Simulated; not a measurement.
# Na2, PBE: a self-consistent calculation at fixed positions

Program: an electronic-structure code (development build), plane waves with its own PAW datasets. The system is an isolated atom, molecule or cluster in a periodic box.

## Input

Lengths are in Å, energies in eV and positions fractional. Keys for the starting density, mixing and convergence are left out.

```yaml
crystal:
  lattice:
    - [7.696335, 0.0, 0.0]
    - [0.0, 11.132566, 0.0]
    - [0.0, 0.0, 9.733391]
  atoms:
    - { symbol: Na, position: [0.554452, 0.539484, 0.001764] }
    - { symbol: Na, position: [0.240663, 0.818419, 0.797374] }
kpoints:
  mp_grid: { grid: [1, 1, 1], shift: [0.0, 0.0, 0.0] }
magnetization:
  spin_polarized: false
scf:
  occupations: { method: fermi_dirac }
  lower_state_search: "off"
hamiltonian:
  pseudopotentials: { kind: paw }
  xc: pbe
basis:
  ecutwfc: 420
```

## Result

- Free energy: -2971.3644 eV per cell, -1485.6822 eV per atom (its zero depends on the PAW datasets)
- Energy extrapolated to zero smearing: -2971.3561 eV per cell
- Valence electrons: 18
- k-points at the start of the run: 1
- Spin: not polarised

Electrons near each atom are the smooth valence density's integral over a sphere (radii in Å: Na 1.40). The spheres may overlap, only waves up to 11 Å⁻¹ are summed, and the values aren't ionic charges.

| Atom | Electrons |
|---|---|
| Na 1 | 8.14 |
| Na 2 | 8.13 |

Long-wave Fourier components of the smooth valence density, as its integral over the cell times exp(-iG·r), in electrons:

| h k l | d, Å | Re | Im |
|---|---|---|---|
| 0 1 0 | 11.133 | -4.84 | 10.1 |
| 0 0 1 | 9.733 | 11.1 | 8.11 |
| 1 0 0 | 7.696 | -7.35 | -5.51 |
| 0 1 1 | 7.328 | -14.1 | 7.60 |
| 0 1 -1 | 7.328 | 0.21 | 1.15 |
| 1 1 0 | 6.331 | 14.1 | -7.36 |
| 1 -1 0 | 6.331 | 0.86 | -4.29 |
| 1 0 1 | 6.037 | 0.21 | 0.70 |
| 1 0 -1 | 6.037 | -15.0 | -0.19 |
| 0 2 0 | 5.566 | 1.63 | 2.03 |
| 1 1 1 | 5.307 | 11.3 | 1.71 |
| 1 1 -1 | 5.307 | 5.94 | -12.0 |
| 1 -1 1 | 5.307 | 9.05 | -8.30 |
| 1 -1 -1 | 5.307 | 2.28 | 4.92 |

This state isn't known to be the ground state.
